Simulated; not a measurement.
# N2Br2H8, RPBE: a self-consistent calculation at fixed positions

Program: an electronic-structure code (development build), plane waves with its own PAW datasets. The cell is disordered. It was generated, and needn't be a real material.

## Input

Lengths are in Å, energies in eV and positions fractional. Keys for the starting density, mixing and convergence are left out.

```yaml
crystal:
  lattice:
    - [6.497752, -0.658762, 1.137755]
    - [-0.203227, 5.46603, -1.0409]
    - [-0.06233, -0.635112, 4.197633]
  atoms:
    - { symbol: "N", position: [0.252246, 0.394987, 0.048048] }
    - { symbol: "N", position: [0.441683, 0.014575, 0.743813] }
    - { symbol: Br, position: [0.132875, 0.958245, 0.301486] }
    - { symbol: Br, position: [0.825756, 0.337337, 0.909528] }
    - { symbol: H, position: [0.655353, 0.017209, 0.31097] }
    - { symbol: H, position: [0.408646, 0.638871, 0.77452] }
    - { symbol: H, position: [0.772933, 0.796005, 0.540682] }
    - { symbol: H, position: [0.147646, 0.613759, 0.724147] }
    - { symbol: H, position: [0.949466, 0.575937, 0.480365] }
    - { symbol: H, position: [0.487429, 0.261371, 0.442781] }
    - { symbol: H, position: [0.617143, 0.712633, 0.01041] }
    - { symbol: H, position: [0.566459, 0.565398, 0.389165] }
kpoints:
  mp_grid: { grid: [3, 4, 5], shift: [0.0, 0.0, 0.5] }
magnetization:
  spin_polarized: false
scf:
  occupations: { method: fermi_dirac, width: 0.0391 }
  lower_state_search: "off"
hamiltonian:
  pseudopotentials: { kind: paw }
  xc: rpbe
basis:
  ecutwfc: 420
```

## Result

- Free energy: -6453.7072 eV per cell, -537.8089 eV per atom (its zero depends on the PAW datasets)
- Energy extrapolated to zero smearing: -6453.6952 eV per cell
- Valence electrons: 32
- k-points at the start of the run: 31
- Spin: not polarised

Electrons near each atom are the smooth valence density's integral over a sphere (radii in Å: N 1.02, Br 1.40, H 0.66). The spheres may overlap, only waves up to 11 Å⁻¹ are summed, and the values aren't ionic charges.

| Atom | Electrons |
|---|---|
| N 1 | 4.06 |
| N 2 | 4.07 |
| Br 3 | 5.77 |
| Br 4 | 5.78 |
| H 5 | 0.42 |
| H 6 | 0.41 |
| H 7 | 0.42 |
| H 8 | 0.40 |
| H 9 | 0.42 |
| H 10 | 0.40 |
| H 11 | 0.43 |
| H 12 | 0.43 |

Long-wave Fourier components of the smooth valence density, as its integral over the cell times exp(-iG·r), in electrons:

| h k l | d, Å | Re | Im |
|---|---|---|---|
| 1 0 0 | 6.488 | 0.11 | -3.77 |
| 0 1 0 | 5.218 | 1.38 | -3.56 |
| 1 -1 0 | 4.321 | -2.88 | -2.21 |
| 0 0 1 | 3.975 | 3.58 | 1.07 |
| 1 1 0 | 3.851 | -1.31 | -2.54 |
| 0 1 -1 | 3.781 | -6.65 | -4.06 |
| 1 -1 1 | 3.600 | -2.37 | -3.07 |
| 1 0 1 | 3.594 | -2.15 | -4.52 |
| 2 0 0 | 3.244 | -2.20 | 0.77 |
| 1 0 -1 | 3.217 | 2.74 | 2.92 |
| 1 1 -1 | 3.012 | -1.95 | 3.10 |
| 2 -1 0 | 2.912 | 1.08 | -4.21 |
| 0 1 1 | 2.773 | -3.06 | -3.41 |
| 2 -1 1 | 2.753 | -2.07 | -1.46 |

This state isn't known to be the ground state.
